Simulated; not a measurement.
# PrRh3Si2, PBE: a self-consistent calculation at fixed positions

Program: an electronic-structure code (development build), plane waves with its own PAW datasets. The cell is a known structure type with other elements put in, then strained and with its atoms displaced. It was generated, and needn't be a real material.

## Input

Lengths are in Å, energies in eV and positions fractional. Keys for the starting density, mixing and convergence are left out.

```yaml
crystal:
  lattice:
    - [2.984948, 5.125683, -0.101881]
    - [-2.939336, 5.099348, -0.037536]
    - [-0.03658, -0.04576, 3.268081]
  atoms:
    - { symbol: Pr, position: [0.936435, 0.037451, 0.975921] }
    - { symbol: Rh, position: [0.518655, 0.442898, 0.527197] }
    - { symbol: Rh, position: [0.531074, 0.031901, 0.508255] }
    - { symbol: Rh, position: [0.948325, 0.56615, 0.465816] }
    - { symbol: Si, position: [0.310479, 0.375557, 0.03011] }
    - { symbol: Si, position: [0.664792, 0.68122, 0.971841] }
kpoints:
  mp_grid: { grid: [4, 4, 6], shift: [0.0, 0.5, 0.0] }
magnetization:
  spin_polarized: false
scf:
  occupations: { method: fermi_dirac }
  lower_state_search: "off"
hamiltonian:
  pseudopotentials: { kind: paw }
  xc: pbe
basis:
  ecutwfc: 420
```

## Result

- Free energy: -27417.0948 eV per cell, -4569.5158 eV per atom (its zero depends on the PAW datasets)
- Energy extrapolated to zero smearing: -27416.8481 eV per cell
- Valence electrons: 72
- k-points at the start of the run: 48
- Spin: not polarised

Electrons near each atom are the smooth valence density's integral over a sphere (radii in Å: Pr 1.40, Rh 1.40, Si 1.40). The spheres may overlap, only waves up to 11 Å⁻¹ are summed, and the values aren't ionic charges.

| Atom | Electrons |
|---|---|
| Pr 1 | 10.54 |
| Rh 2 | 16.88 |
| Rh 3 | 16.75 |
| Rh 4 | 16.76 |
| Si 5 | 4.32 |
| Si 6 | 4.25 |

Long-wave Fourier components of the smooth valence density, as its integral over the cell times exp(-iG·r), in electrons:

| h k l | d, Å | Re | Im |
|---|---|---|---|
| 1 0 0 | 5.144 | -8.40 | 12.7 |
| 1 1 0 | 5.111 | -6.84 | 12.1 |
| 0 1 0 | 5.106 | -6.30 | -3.78 |
| 0 0 1 | 3.267 | -25.1 | 1.02 |
| 2 1 0 | 2.964 | -5.49 | -6.88 |
| 1 -1 0 | 2.962 | -2.73 | -8.33 |
| 1 2 0 | 2.943 | -0.92 | -6.13 |
| 1 0 -1 | 2.799 | 14.4 | -0.75 |
| 1 1 -1 | 2.787 | 13.7 | -10.3 |
| 0 1 1 | 2.758 | 13.6 | 2.19 |
| 0 1 -1 | 2.745 | 10.6 | -1.13 |
| 1 1 1 | 2.719 | 12.8 | -2.13 |
| 1 0 1 | 2.717 | 13.6 | -7.83 |
| 2 0 0 | 2.572 | 27.1 | 3.12 |

This state isn't known to be the ground state.
